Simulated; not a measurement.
# AgEr, PBE: a self-consistent calculation at fixed positions

Program: an electronic-structure code (development build), plane waves with its own PAW datasets. The cell is strained, with displaced atoms. It was generated, and needn't be a real material.

## Input

Lengths are in Å, energies in eV and positions fractional. Keys for the starting density, mixing and convergence are left out.

```yaml
crystal:
  lattice:
    - [3.5223, 0.028814, 0.066796]
    - [0.028814, 3.428311, 0.008021]
    - [0.066796, 0.008021, 3.432354]
  atoms:
    - { symbol: Ag, position: [0.982503, 0.93372, 0.081113], spin: 0.0 }
    - { symbol: Er, position: [0.453326, 0.469176, 0.444665], spin: 3.0 }
kpoints:
  mp_grid: { grid: [5, 5, 5], shift: [0.5, 0.5, 0.5] }
magnetization:
  spin_polarized: true
scf:
  occupations: { method: fermi_dirac, width: 0.0189 }
hamiltonian:
  pseudopotentials: { kind: paw }
  xc: pbe
basis:
  ecutwfc: 420
```

## Result

- Free energy: -19677.5999 eV per cell, -9838.7999 eV per atom (its zero depends on the PAW datasets)
- Energy extrapolated to zero smearing: -19677.5961 eV per cell
- Valence electrons: 41
- k-points at the start of the run: 63
- Spin: collinear
- Total spin moment of the cell: about 2.5 μB

Electrons near each atom are the smooth valence density's integral over a sphere (radii in Å: Ag 1.40, Er 1.40). The spheres may overlap, only waves up to 11 Å⁻¹ are summed, and the values aren't ionic charges. The spin moments are the program's own, from other spheres that don't overlap.

| Atom | Electrons | Spin moment, μB |
|---|---|---|
| Ag 1 | 18.31 | -0.01 |
| Er 2 | 20.13 | 2.51 |

Long-wave Fourier components of the smooth valence density, as its integral over the cell times exp(-iG·r), in electrons:

| h k l | d, Å | Re | Im |
|---|---|---|---|
| 1 0 0 | 3.520 | -1.31 | -3.07 |
| 0 0 1 | 3.430 | -2.73 | -12.1 |
| 0 1 0 | 3.428 | -2.77 | 2.58 |
| 1 0 1 | 2.505 | 20.1 | 3.37 |
| 1 1 0 | 2.476 | 20.3 | 11.3 |
| 1 -1 0 | 2.436 | 22.3 | -1.93 |
| 0 1 1 | 2.430 | 21.0 | 5.41 |
| 0 1 -1 | 2.420 | 18.4 | 6.44 |
| 1 0 -1 | 2.411 | 20.7 | 5.36 |
| 1 1 1 | 2.037 | 1.41 | -7.64 |
| 1 -1 1 | 2.009 | -3.65 | -10.5 |
| 1 1 -1 | 1.980 | -5.92 | 5.59 |
| 1 -1 -1 | 1.964 | -1.87 | 4.09 |
| 2 0 0 | 1.760 | 13.8 | 6.25 |

This state isn't known to be the ground state. An open f shell has many self-consistent states, and a run often ends in a higher one.
